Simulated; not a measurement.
# Pt3P3Ti3, PBE with spin-orbit coupling: a self-consistent calculation at fixed positions

Program: an electronic-structure code (development build), plane waves with its own PAW datasets. The cell is a known structure type with other elements put in, then strained and with its atoms displaced. It was generated, and needn't be a real material.

## Input

Lengths are in Å, energies in eV and positions fractional. Keys for the starting density, mixing and convergence are left out.

```yaml
crystal:
  lattice:
    - [6.566374, -0.091544, -0.040872]
    - [-3.362466, 5.804872, 0.036332]
    - [-0.021009, 0.009435, 3.311374]
  atoms:
    - { symbol: Pt, position: [0.258704, 0.99642, 0.9936] }
    - { symbol: Pt, position: [0.74249, 0.740669, 0.994657] }
    - { symbol: Pt, position: [0.00146, 0.256922, 0.996536] }
    - { symbol: P, position: [0.337128, 0.666581, 0.997527] }
    - { symbol: P, position: [0.666274, 0.325138, 0.993222] }
    - { symbol: Ti, position: [0.590354, 0.993271, 0.502709] }
    - { symbol: Ti, position: [0.406342, 0.404845, 0.50694] }
    - { symbol: Ti, position: [0.990689, 0.584312, 0.499618] }
    - { symbol: P, position: [0.997314, 0.994927, 0.495876] }
kpoints:
  mp_grid: { grid: [3, 3, 5], shift: [0.5, 0.0, 0.5] }
magnetization:
  noncollinear: true
  spin_orbit: true
scf:
  occupations: { method: fermi_dirac, width: 0.1113 }
hamiltonian:
  pseudopotentials: { kind: paw_fr }
  xc: pbe
basis:
  ecutwfc: 420
```

## Result

- Free energy: -47446.0855 eV per cell, -5271.7873 eV per atom (its zero depends on the PAW datasets)
- Energy extrapolated to zero smearing: -47445.9252 eV per cell
- Valence electrons: 105
- k-points at the start of the run: 23
- Spin: spinor wavefunctions, with every site's spin moment under 0.01 μB

Electrons near each atom are the smooth valence density's integral over a sphere (radii in Å: Pt 1.40, P 1.39, Ti 1.40). The spheres may overlap, only waves up to 11 Å⁻¹ are summed, and the values aren't ionic charges.

| Atom | Electrons |
|---|---|
| Pt 1 | 17.38 |
| Pt 2 | 17.42 |
| Pt 3 | 17.37 |
| P 4 | 5.07 |
| P 5 | 5.08 |
| Ti 6 | 11.14 |
| Ti 7 | 11.09 |
| Ti 8 | 11.10 |
| P 9 | 5.61 |

Long-wave Fourier components of the smooth valence density, as its integral over the cell times exp(-iG·r), in electrons:

| h k l | d, Å | Re | Im |
|---|---|---|---|
| 1 -1 0 | 5.772 | 6.99 | 0.04 |
| 0 1 0 | 5.757 | 6.98 | 0.20 |
| 1 0 0 | 5.636 | 6.84 | 0.40 |
| 1 -2 0 | 3.354 | -16.7 | -8.52 |
| 0 0 1 | 3.311 | 13.8 | 1.67 |
| 2 -1 0 | 3.282 | -15.8 | 8.53 |
| 1 1 0 | 3.274 | -17.2 | -9.78 |
| 1 -1 -1 | 2.889 | 10.5 | -0.51 |
| 2 -2 0 | 2.886 | 1.97 | 0.48 |
| 0 2 0 | 2.879 | 2.60 | 1.20 |
| 0 1 1 | 2.877 | 11.1 | 0.42 |
| 1 0 -1 | 2.865 | 10.7 | -0.11 |
| 0 1 -1 | 2.864 | 10.9 | 0.06 |
| 1 -1 1 | 2.855 | 10.7 | 0.37 |

This state isn't known to be the ground state.
